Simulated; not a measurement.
# As2Cd6, a composed functional: a self-consistent calculation at fixed positions

Program: an electronic-structure code (development build), plane waves with its own PAW datasets. The cell is a known structure type with other elements put in, at an estimated volume. It was generated, and needn't be a real material.

## Input

Lengths are in Å, energies in eV and positions fractional. Keys for the starting density, mixing and convergence are left out.

```yaml
crystal:
  lattice:
    - [2.895289, 4.363405, 0.0]
    - [2.895289, -4.363405, 0.0]
    - [0.0, 0.0, -8.492847]
  atoms:
    - { symbol: As, position: [0.2138, 0.7862, 0.75] }
    - { symbol: As, position: [0.7862, 0.2138, 0.25] }
    - { symbol: Cd, position: [0.6004, 0.7056, 0.75] }
    - { symbol: Cd, position: [0.7056, 0.6004, 0.25] }
    - { symbol: Cd, position: [0.0338, 0.4458, 0.9315] }
    - { symbol: Cd, position: [0.0338, 0.4458, 0.5685] }
    - { symbol: Cd, position: [0.4458, 0.0338, 0.0685] }
    - { symbol: Cd, position: [0.4458, 0.0338, 0.4315] }
kpoints:
  mp_grid: { grid: [4, 4, 2], shift: [0.5, 0.5, 0.5] }
magnetization:
  spin_polarized: false
scf:
  occupations: { method: methfessel_paxton, width: 0.0226 }
  lower_state_search: "off"
hamiltonian:
  pseudopotentials: { kind: paw }
  xc:
    exchange: { pbe: { weight: 1.0, kappa: 0.743, mu: 0.2538 } }
    correlation: pbe
basis:
  ecutwfc: 420
```

## Result

- Free energy: -59414.5427 eV per cell, -7426.8178 eV per atom (its zero depends on the PAW datasets)
- Energy extrapolated to zero smearing: -59414.5427 eV per cell
- Valence electrons: 150
- k-points at the start of the run: 6
- Spin: not polarised

Electrons near each atom are the smooth valence density's integral over a sphere (radii in Å: As 1.40, Cd 1.40). The spheres may overlap, only waves up to 11 Å⁻¹ are summed, and the values aren't ionic charges.

| Atom | Electrons |
|---|---|
| As 1 | 14.64 |
| As 2 | 14.64 |
| Cd 3 | 18.92 |
| Cd 4 | 18.92 |
| Cd 5 | 18.86 |
| Cd 6 | 18.86 |
| Cd 7 | 18.86 |
| Cd 8 | 18.86 |

Long-wave Fourier components of the smooth valence density, as its integral over the cell times exp(-iG·r), in electrons:

| h k l | d, Å | Re | Im |
|---|---|---|---|
| 0 1 0 | 4.825 | -11.3 | 7.82 |
| 1 0 0 | 4.825 | -11.3 | 7.82 |
| 1 -1 0 | 4.363 | -51.5 | 0.00 |
| 0 0 2 | 4.246 | -14.4 | 0.00 |
| 0 1 1 | 4.195 | -27.7 | -17.1 |
| 0 1 -1 | 4.195 | 27.7 | 17.1 |
| 1 0 1 | 4.195 | 27.7 | 17.1 |
| 1 0 -1 | 4.195 | -27.7 | -17.1 |
| 1 -1 1 | 3.881 | -22.4 | 0.00 |
| 1 -1 -1 | 3.881 | 22.4 | 0.00 |
| 0 1 2 | 3.188 | 11.1 | -31.6 |
| 0 1 -2 | 3.188 | 11.1 | -31.6 |
| 1 0 2 | 3.188 | 11.1 | -31.6 |
| 1 0 -2 | 3.188 | 11.1 | -31.6 |

This state isn't known to be the ground state.
